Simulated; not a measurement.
# Cu5Sr, PBE: a self-consistent calculation at fixed positions

Program: an electronic-structure code (development build), plane waves with its own PAW datasets. The cell matches entry 1524108 of the Crystallography Open Database, at 0.977 times its volume per atom.

## Input

Lengths are in Å, energies in eV and positions fractional. Keys for the starting density, mixing and convergence are left out.

```yaml
crystal:
  lattice:
    - [5.219517, 0.0, 0.0]
    - [-2.609758, 4.520235, 0.0]
    - [0.0, 0.0, 4.026003]
  atoms:
    - { symbol: Cu, position: [0.3333, 0.6667, 0.0] }
    - { symbol: Cu, position: [0.6666, 0.3333, 0.0] }
    - { symbol: Sr, position: [0.0, 0.0, 0.0] }
    - { symbol: Cu, position: [0.5, 0.0, 0.5] }
    - { symbol: Cu, position: [0.5, 0.5, 0.5] }
    - { symbol: Cu, position: [0.0, 0.5, 0.5] }
kpoints:
  mp_grid: { grid: [4, 4, 5], shift: [0.0, 0.0, 0.5] }
magnetization:
  spin_polarized: false
scf:
  occupations: { method: fermi_dirac }
  lower_state_search: "off"
hamiltonian:
  pseudopotentials: { kind: paw }
  xc: pbe
basis:
  ecutwfc: 420
```

## Result

- Free energy: -36670.4914 eV per cell, -6111.7486 eV per atom (its zero depends on the PAW datasets)
- Energy extrapolated to zero smearing: -36670.4418 eV per cell
- Valence electrons: 105
- k-points at the start of the run: 21
- Spin: not polarised

Electrons near each atom are the smooth valence density's integral over a sphere (radii in Å: Cu 1.40, Sr 1.40). The spheres may overlap, only waves up to 11 Å⁻¹ are summed, and the values aren't ionic charges.

| Atom | Electrons |
|---|---|
| Cu 1 | 18.61 |
| Cu 2 | 18.61 |
| Sr 3 | 8.19 |
| Cu 4 | 18.62 |
| Cu 5 | 18.62 |
| Cu 6 | 18.62 |

Long-wave Fourier components of the smooth valence density, as its integral over the cell times exp(-iG·r), in electrons:

| h k l | d, Å | Re | Im |
|---|---|---|---|
| 0 1 0 | 4.520 | -26.8 | 0.00 |
| 1 0 0 | 4.520 | -26.8 | -0.01 |
| 1 -1 0 | 4.520 | -26.8 | -0.01 |
| 0 0 1 | 4.026 | -9.97 | 0.00 |
| 0 1 1 | 3.006 | 4.68 | 0.00 |
| 0 1 -1 | 3.006 | 4.68 | 0.00 |
| 1 0 1 | 3.006 | 4.67 | 0.00 |
| 1 0 -1 | 3.006 | 4.67 | 0.00 |
| 1 -1 1 | 3.006 | 4.67 | 0.00 |
| 1 -1 -1 | 3.006 | 4.67 | 0.00 |
| 1 1 0 | 2.610 | 17.4 | 0.01 |
| 1 -2 0 | 2.610 | 17.4 | 0.01 |
| 2 -1 0 | 2.610 | 17.4 | 0.02 |
| 0 2 0 | 2.260 | 27.8 | 0.00 |

This state isn't known to be the ground state.
